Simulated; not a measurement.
# Ba5Cd2Pb4O2, a composed functional: a self-consistent calculation at fixed positions

Program: an electronic-structure code (development build), plane waves with its own PAW datasets. The cell is a known structure type with other elements put in, at an estimated volume. It was generated, and needn't be a real material.

## Input

Lengths are in Å, energies in eV and positions fractional. Keys for the starting density, mixing and convergence are left out.

```yaml
crystal:
  lattice:
    - [0.0, 5.03618, 0.0]
    - [8.812983, -2.51809, 0.0]
    - [-0.352724, 2.51809, -9.214005]
  atoms:
    - { symbol: Ba, position: [0.02659, 0.3501, 0.29692] }
    - { symbol: Ba, position: [0.97341, 0.6499, 0.70308] }
    - { symbol: Ba, position: [0.2997, 0.94944, 0.35004] }
    - { symbol: Ba, position: [0.7003, 0.05056, 0.64996] }
    - { symbol: Ba, position: [0.0, 0.0, 0.0] }
    - { symbol: Cd, position: [0.26114, 0.39981, 0.87753] }
    - { symbol: Cd, position: [0.73886, 0.60019, 0.12247] }
    - { symbol: Pb, position: [0.36548, 0.72058, 0.98962] }
    - { symbol: Pb, position: [0.63452, 0.27942, 0.01038] }
    - { symbol: Pb, position: [0.39272, 0.35212, 0.56668] }
    - { symbol: Pb, position: [0.60728, 0.64788, 0.43332] }
    - { symbol: O, position: [0.1297, 0.9462, 0.6868] }
    - { symbol: O, position: [0.8703, 0.0538, 0.3132] }
kpoints:
  mp_grid: { grid: [4, 2, 2], shift: [0.5, 0.5, 0.0] }
magnetization:
  spin_polarized: false
scf:
  occupations: { method: fermi_dirac, width: 0.0138 }
  lower_state_search: "off"
hamiltonian:
  pseudopotentials: { kind: paw }
  xc:
    exchange: { pbe: { weight: 1.0, kappa: 0.888, mu: 0.2556 } }
    correlation: lda
basis:
  ecutwfc: 420
```

## Result

- Free energy: -96369.4149 eV per cell, -7413.0319 eV per atom (its zero depends on the PAW datasets)
- Energy extrapolated to zero smearing: -96369.4112 eV per cell
- Valence electrons: 158
- k-points at the start of the run: 8
- Spin: not polarised

Electrons near each atom are the smooth valence density's integral over a sphere (radii in Å: Ba 1.40, Cd 1.40, Pb 1.40, O 0.95). The spheres may overlap, only waves up to 11 Å⁻¹ are summed, and the values aren't ionic charges.

| Atom | Electrons |
|---|---|
| Ba 1 | 7.41 |
| Ba 2 | 7.41 |
| Ba 3 | 7.38 |
| Ba 4 | 7.38 |
| Ba 5 | 7.41 |
| Cd 6 | 18.80 |
| Cd 7 | 18.80 |
| Pb 8 | 12.18 |
| Pb 9 | 12.18 |
| Pb 10 | 12.18 |
| Pb 11 | 12.18 |
| O 12 | 5.59 |
| O 13 | 5.59 |

Long-wave Fourier components of the smooth valence density, as its integral over the cell times exp(-iG·r), in electrons:

| h k l | d, Å | Re | Im |
|---|---|---|---|
| 0 0 1 | 9.214 | 18.4 | 0.00 |
| 0 1 0 | 8.806 | -24.9 | 0.00 |
| 0 1 -1 | 6.492 | -24.6 | 0.00 |
| 0 1 1 | 6.248 | -5.08 | 0.00 |
| 1 0 0 | 4.695 | -11.0 | 0.00 |
| 1 -1 1 | 4.695 | -11.0 | 0.00 |
| 1 0 1 | 4.671 | 27.1 | 0.00 |
| 1 -1 0 | 4.671 | 27.1 | 0.00 |
| 0 0 2 | 4.607 | 20.6 | 0.00 |
| 0 2 0 | 4.403 | 5.10 | 0.00 |
| 0 1 -2 | 4.148 | -20.7 | 0.00 |
| 0 2 -1 | 4.033 | 11.5 | 0.00 |
| 0 1 2 | 4.019 | -3.15 | 0.00 |
| 0 2 1 | 3.915 | -27.6 | 0.00 |

This state isn't known to be the ground state.
